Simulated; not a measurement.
# Bi4Pb2CdS9Se, a composed functional: a self-consistent calculation at fixed positions

Program: an electronic-structure code (development build), plane waves with its own PAW datasets. The cell is a crystal's, with a point defect. It was generated, and needn't be a real material.

## Input

Lengths are in Å, energies in eV and positions fractional. Keys for the starting density, mixing and convergence are left out.

```yaml
crystal:
  lattice:
    - [-0.031249, 4.009345, -0.047571]
    - [6.653361, -2.055921, 0.059396]
    - [2.539857, 0.156801, -14.70593]
  atoms:
    - { symbol: Bi, position: [0.720252, 0.490889, 0.87142] }
    - { symbol: Bi, position: [0.257773, 0.494485, 0.130923] }
    - { symbol: Bi, position: [0.349337, 0.696276, 0.564206] }
    - { symbol: Bi, position: [0.668878, 0.322924, 0.438832] }
    - { symbol: Pb, position: [0.066714, 0.093176, 0.686409] }
    - { symbol: Pb, position: [0.935102, 0.905027, 0.318174] }
    - { symbol: Cd, position: [0.009072, 0.997338, 0.003529] }
    - { symbol: S, position: [0.643245, 0.269253, 0.034487] }
    - { symbol: S, position: [0.351615, 0.707964, 0.971623] }
    - { symbol: S, position: [0.111918, 0.234598, 0.849488] }
    - { symbol: S, position: [0.86521, 0.776183, 0.161697] }
    - { symbol: S, position: [0.007797, 0.9938, 0.500315] }
    - { symbol: S, position: [0.732449, 0.425769, 0.610907] }
    - { symbol: S, position: [0.319162, 0.596923, 0.379343] }
    - { symbol: S, position: [0.44589, 0.838074, 0.731797] }
    - { symbol: S, position: [0.628426, 0.18864, 0.276161] }
    - { symbol: Se, position: [0.24785, 0.07807, 0.15603] }
kpoints:
  mp_grid: { grid: [5, 3, 2], shift: [0.5, 0.5, 0.0] }
magnetization:
  spin_polarized: false
scf:
  occupations: { method: fermi_dirac }
  lower_state_search: "off"
hamiltonian:
  pseudopotentials: { kind: paw }
  xc: { exchange: r2scan, correlation: pbe }
total_charge: 2
basis:
  ecutwfc: 500
```

## Result

- Free energy: -95395.9249 eV per cell, -5611.5250 eV per atom (its zero depends on the PAW datasets)
- Energy extrapolated to zero smearing: -95395.8620 eV per cell
- Valence electrons: 176
- k-points at the start of the run: 16
- Spin: not polarised

Electrons near each atom are the smooth valence density's integral over a sphere (radii in Å: Bi 1.40, Pb 1.40, Cd 1.40, S 1.32, Se 1.40). The spheres may overlap, only waves up to 11 Å⁻¹ are summed, and the values aren't ionic charges.

| Atom | Electrons |
|---|---|
| Bi 1 | 12.53 |
| Bi 2 | 12.58 |
| Bi 3 | 12.56 |
| Bi 4 | 12.55 |
| Pb 5 | 11.89 |
| Pb 6 | 12.01 |
| Cd 7 | 18.65 |
| S 8 | 5.38 |
| S 9 | 5.28 |
| S 10 | 5.34 |
| S 11 | 5.53 |
| S 12 | 5.28 |
| S 13 | 5.31 |
| S 14 | 5.29 |
| S 15 | 5.27 |
| S 16 | 5.36 |
| Se 17 | 15.38 |

Long-wave Fourier components of the smooth valence density, as its integral over the cell times exp(-iG·r), in electrons:

| h k l | d, Å | Re | Im |
|---|---|---|---|
| 0 0 1 | 14.716 | 12.3 | -13.8 |
| 0 0 2 | 7.358 | 15.1 | -13.8 |
| 0 1 0 | 6.546 | 15.9 | -6.66 |
| 0 1 1 | 6.386 | 7.16 | -15.4 |
| 0 1 -1 | 5.645 | 10.0 | 4.18 |
| 0 1 2 | 5.349 | -4.26 | -9.91 |
| 0 0 3 | 4.905 | 0.84 | -3.27 |
| 0 1 -2 | 4.533 | -8.81 | 14.8 |
| 0 1 3 | 4.279 | 15.4 | 2.59 |
| 1 -1 0 | 3.853 | 26.7 | -10.2 |
| 1 0 0 | 3.812 | 16.1 | -11.1 |
| 1 0 1 | 3.755 | 7.07 | -10.6 |
| 1 -1 -1 | 3.752 | 27.4 | -0.68 |
| 1 -1 1 | 3.704 | 12.1 | -10.8 |

This state isn't known to be the ground state.
